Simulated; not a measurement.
# Al2, r2SCAN: a self-consistent calculation at fixed positions

Program: an electronic-structure code (development build), plane waves with its own PAW datasets. The system is an isolated atom, molecule or cluster in a periodic box.

## Input

Lengths are in Å, energies in eV and positions fractional. Keys for the starting density, mixing and convergence are left out.

```yaml
crystal:
  lattice:
    - [10.765758, 0.0, 0.0]
    - [0.0, 12.81388, 0.0]
    - [0.0, 0.0, 11.874243]
  atoms:
    - { symbol: Al, position: [0.297801, 0.828059, 0.103192] }
    - { symbol: Al, position: [0.441132, 0.95163, 0.159555] }
kpoints:
  mp_grid: { grid: [1, 1, 1], shift: [0.0, 0.0, 0.0] }
magnetization:
  spin_polarized: false
scf:
  occupations: { method: fermi_dirac }
  lower_state_search: "off"
hamiltonian:
  pseudopotentials: { kind: paw }
  xc: r2scan
basis:
  ecutwfc: 500
```

## Result

- Free energy: -1074.6239 eV per cell, -537.3119 eV per atom (its zero depends on the PAW datasets)
- Energy extrapolated to zero smearing: -1074.4691 eV per cell
- Valence electrons: 6
- k-points at the start of the run: 1
- Spin: not polarised

Electrons near each atom are the smooth valence density's integral over a sphere (radii in Å: Al 1.40). The spheres may overlap, only waves up to 11 Å⁻¹ are summed, and the values aren't ionic charges.

| Atom | Electrons |
|---|---|
| Al 1 | 1.74 |
| Al 2 | 1.74 |

Long-wave Fourier components of the smooth valence density, as its integral over the cell times exp(-iG·r), in electrons:

| h k l | d, Å | Re | Im |
|---|---|---|---|
| 0 1 0 | 12.814 | 3.90 | 3.23 |
| 0 0 1 | 11.874 | 3.55 | -3.85 |
| 1 0 0 | 10.766 | -3.23 | -3.46 |
| 0 1 1 | 8.710 | 4.11 | -0.55 |
| 0 1 -1 | 8.710 | 0.25 | 4.69 |
| 1 1 0 | 8.243 | -0.20 | -3.32 |
| 1 -1 0 | 8.243 | -4.62 | -0.59 |
| 1 0 1 | 7.976 | -3.84 | 0.02 |
| 1 0 -1 | 7.976 | 0.33 | -4.43 |
| 1 1 1 | 6.771 | -1.89 | -1.55 |
| 1 1 -1 | 6.771 | 2.35 | -2.44 |
| 1 -1 1 | 6.771 | -3.10 | 2.60 |
| 1 -1 -1 | 6.771 | -2.39 | -3.36 |
| 0 2 0 | 6.407 | 0.55 | 2.93 |

This state isn't known to be the ground state.
